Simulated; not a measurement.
# Co2Nb2F8, PBE: a self-consistent calculation at fixed positions

Program: an electronic-structure code (development build), plane waves with its own PAW datasets. The cell is a known structure type with other elements put in, at an estimated volume. It was generated, and needn't be a real material.

## Input

Lengths are in Å, energies in eV and positions fractional. Keys for the starting density, mixing and convergence are left out.

```yaml
crystal:
  lattice:
    - [0.0, 3.966201, 0.0]
    - [6.415851, -1.9831, 0.0]
    - [2.083107, 0.0, -6.566797]
  atoms:
    - { symbol: Co, position: [0.1947, 0.3894, 0.1998] }
    - { symbol: Co, position: [0.8053, 0.6106, 0.8002] }
    - { symbol: Nb, position: [0.1026, 0.2052, 0.7678] }
    - { symbol: Nb, position: [0.8974, 0.7948, 0.2322] }
    - { symbol: F, position: [0.263, 0.526, 0.857] }
    - { symbol: F, position: [0.737, 0.474, 0.143] }
    - { symbol: F, position: [0.36, 0.72, 0.202] }
    - { symbol: F, position: [0.64, 0.28, 0.798] }
    - { symbol: F, position: [0.059, 0.118, 0.133] }
    - { symbol: F, position: [0.941, 0.882, 0.867] }
    - { symbol: F, position: [0.137, 0.274, 0.488] }
    - { symbol: F, position: [0.863, 0.726, 0.512] }
kpoints:
  mp_grid: { grid: [5, 3, 3], shift: [0.0, 0.0, 0.5] }
magnetization:
  spin_polarized: false
scf:
  occupations: { method: fermi_dirac }
  lower_state_search: "off"
hamiltonian:
  pseudopotentials: { kind: paw }
  xc: pbe
basis:
  ecutwfc: 420
```

## Result

- Free energy: -25818.1327 eV per cell, -2151.5111 eV per atom (its zero depends on the PAW datasets)
- Energy extrapolated to zero smearing: -25817.8022 eV per cell
- Valence electrons: 116
- k-points at the start of the run: 23
- Spin: not polarised

Electrons near each atom are the smooth valence density's integral over a sphere (radii in Å: Co 1.39, Nb 1.40, F 0.96). The spheres may overlap, only waves up to 11 Å⁻¹ are summed, and the values aren't ionic charges.

| Atom | Electrons |
|---|---|
| Co 1 | 16.85 |
| Co 2 | 16.85 |
| Nb 3 | 11.85 |
| Nb 4 | 11.85 |
| F 5 | 6.72 |
| F 6 | 6.72 |
| F 7 | 6.78 |
| F 8 | 6.78 |
| F 9 | 6.78 |
| F 10 | 6.78 |
| F 11 | 6.81 |
| F 12 | 6.81 |

Long-wave Fourier components of the smooth valence density, as its integral over the cell times exp(-iG·r), in electrons:

| h k l | d, Å | Re | Im |
|---|---|---|---|
| 0 0 1 | 6.567 | 20.2 | 0.00 |
| 0 1 0 | 6.115 | -25.8 | 0.00 |
| 0 1 1 | 5.355 | -3.12 | 0.00 |
| 0 1 -1 | 3.923 | -8.47 | 0.00 |
| 1 0 0 | 3.773 | 33.0 | 0.00 |
| 1 -1 0 | 3.773 | 33.0 | 0.00 |
| 1 -1 -1 | 3.412 | -16.8 | 0.00 |
| 1 0 1 | 3.412 | -16.8 | 0.00 |
| 0 1 2 | 3.345 | 5.91 | 0.00 |
| 0 0 2 | 3.283 | -37.6 | 0.00 |
| 0 2 1 | 3.162 | 37.7 | 0.00 |
| 1 0 -1 | 3.147 | 18.7 | 0.00 |
| 1 -1 1 | 3.147 | 18.7 | 0.00 |
| 0 2 0 | 3.058 | -16.5 | 0.00 |

This state isn't known to be the ground state.
